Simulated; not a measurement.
# HgSe, a composed functional: a self-consistent calculation at fixed positions

Program: an electronic-structure code (development build), plane waves with its own PAW datasets. The cell matches entry 1011199 of the Crystallography Open Database, at 1.000 times its volume per atom.

## Input

Lengths are in Å, energies in eV and positions fractional. Keys for the starting density, mixing and convergence are left out.

```yaml
crystal:
  lattice:
    - [0.0, 3.020541, 3.020541]
    - [3.020541, 0.0, 3.020541]
    - [3.020541, 3.020541, 0.0]
  atoms:
    - { symbol: Hg, position: [0.0, 0.0, 0.0] }
    - { symbol: Se, position: [0.25, 0.25, 0.25] }
kpoints:
  mp_grid: { grid: [3, 3, 3], shift: [0, 0, 0] }
magnetization:
  spin_polarized: false
scf:
  occupations: { method: fermi_dirac, width: 0.0516 }
hamiltonian:
  pseudopotentials: { kind: paw }
  xc: { exchange: pbesol, correlation: pbesol, exx: { coeff: 0.269 } }
basis:
  ecutwfc: 420
```

## Result

The hybrid ran on the mesh above. Its free energy and density were then corrected to a 5×5×5 mesh, by adding the change that a PBEsol run showed between the two meshes.

- Free energy: -19151.8421 eV per cell, -9575.9211 eV per atom (its zero depends on the PAW datasets)
- Valence electrons: 36
- k-points at the start of the run: 4
- Spin: not polarised

Electrons near each atom are the smooth valence density's integral over a sphere (radii in Å: Hg 1.40, Se 1.40). The spheres may overlap, only waves up to 11 Å⁻¹ are summed, and the values aren't ionic charges.

| Atom | Electrons |
|---|---|
| Hg 1 | 18.65 |
| Se 2 | 15.12 |

Long-wave Fourier components of the smooth valence density, as its integral over the cell times exp(-iG·r), in electrons:

| h k l | d, Å | Re | Im |
|---|---|---|---|
| 0 0 1 | 3.488 | 13.9 | -11.9 |
| 0 1 0 | 3.488 | 13.9 | -11.9 |
| 1 0 0 | 3.488 | 13.9 | -11.9 |
| 1 1 1 | 3.488 | 13.9 | 11.9 |
| 0 1 1 | 3.021 | 1.64 | 0.00 |
| 1 0 1 | 3.021 | 1.64 | 0.00 |
| 1 1 0 | 3.021 | 1.64 | 0.00 |
| 0 1 -1 | 2.136 | 16.9 | 0.00 |
| 1 0 -1 | 2.136 | 16.9 | 0.00 |
| 1 1 2 | 2.136 | 16.9 | 0.00 |
| 1 2 1 | 2.136 | 16.9 | 0.00 |
| 1 -1 0 | 2.136 | 16.9 | 0.00 |
| 2 1 1 | 2.136 | 16.9 | 0.00 |
| 0 1 2 | 1.821 | 6.61 | 7.02 |

This state isn't known to be the ground state.
